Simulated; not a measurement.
# Si2Sb2, PBEsol: a self-consistent calculation at fixed positions

Program: an electronic-structure code (development build), plane waves with its own PAW datasets. The cell is a known structure type with other elements put in, at an estimated volume. It was generated, and needn't be a real material.

## Input

Lengths are in Å, energies in eV and positions fractional. Keys for the starting density, mixing and convergence are left out.

```yaml
crystal:
  lattice:
    - [-3.941389, 0.0, 0.0]
    - [0.0, -4.626848, 0.0]
    - [0.0, 2.313424, 5.44083]
  atoms:
    - { symbol: Si, position: [0.75, 0.07, 0.14] }
    - { symbol: Si, position: [0.25, 0.93, 0.86] }
    - { symbol: Sb, position: [0.75, 0.36, 0.72] }
    - { symbol: Sb, position: [0.25, 0.64, 0.28] }
kpoints:
  mp_grid: { grid: [5, 4, 4], shift: [0.0, 0.0, 0.0] }
magnetization:
  spin_polarized: false
scf:
  occupations: { method: gaussian, width: 0.0741 }
  lower_state_search: "off"
hamiltonian:
  pseudopotentials: { kind: paw }
  xc: pbesol
basis:
  ecutwfc: 420
```

## Result

- Free energy: -14057.2161 eV per cell, -3514.3040 eV per atom (its zero depends on the PAW datasets)
- Energy extrapolated to zero smearing: -14057.2130 eV per cell
- Valence electrons: 38
- k-points at the start of the run: 21
- Spin: not polarised

Electrons near each atom are the smooth valence density's integral over a sphere (radii in Å: Si 1.40, Sb 1.40). The spheres may overlap, only waves up to 11 Å⁻¹ are summed, and the values aren't ionic charges.

| Atom | Electrons |
|---|---|
| Si 1 | 3.06 |
| Si 2 | 3.06 |
| Sb 3 | 12.89 |
| Sb 4 | 12.89 |

Long-wave Fourier components of the smooth valence density, as its integral over the cell times exp(-iG·r), in electrons:

| h k l | d, Å | Re | Im |
|---|---|---|---|
| 0 0 1 | 5.441 | -1.23 | 0.00 |
| 0 1 0 | 4.258 | -10.4 | 0.00 |
| 0 1 -1 | 4.258 | -10.4 | 0.00 |
| 1 0 1 | 3.192 | -16.4 | 0.00 |
| 1 0 -1 | 3.192 | 16.4 | 0.00 |
| 1 1 0 | 2.892 | 13.9 | 0.00 |
| 1 1 -1 | 2.892 | -13.9 | 0.00 |
| 1 -1 0 | 2.892 | -13.9 | 0.00 |
| 1 -1 1 | 2.892 | 13.9 | 0.00 |
| 0 1 1 | 2.855 | 15.3 | 0.00 |
| 0 1 -2 | 2.855 | 15.3 | 0.00 |
| 0 0 2 | 2.720 | -15.2 | 0.00 |
| 0 2 -1 | 2.313 | 14.4 | 0.00 |
| 1 1 1 | 2.312 | 7.15 | 0.00 |

This state isn't known to be the ground state.
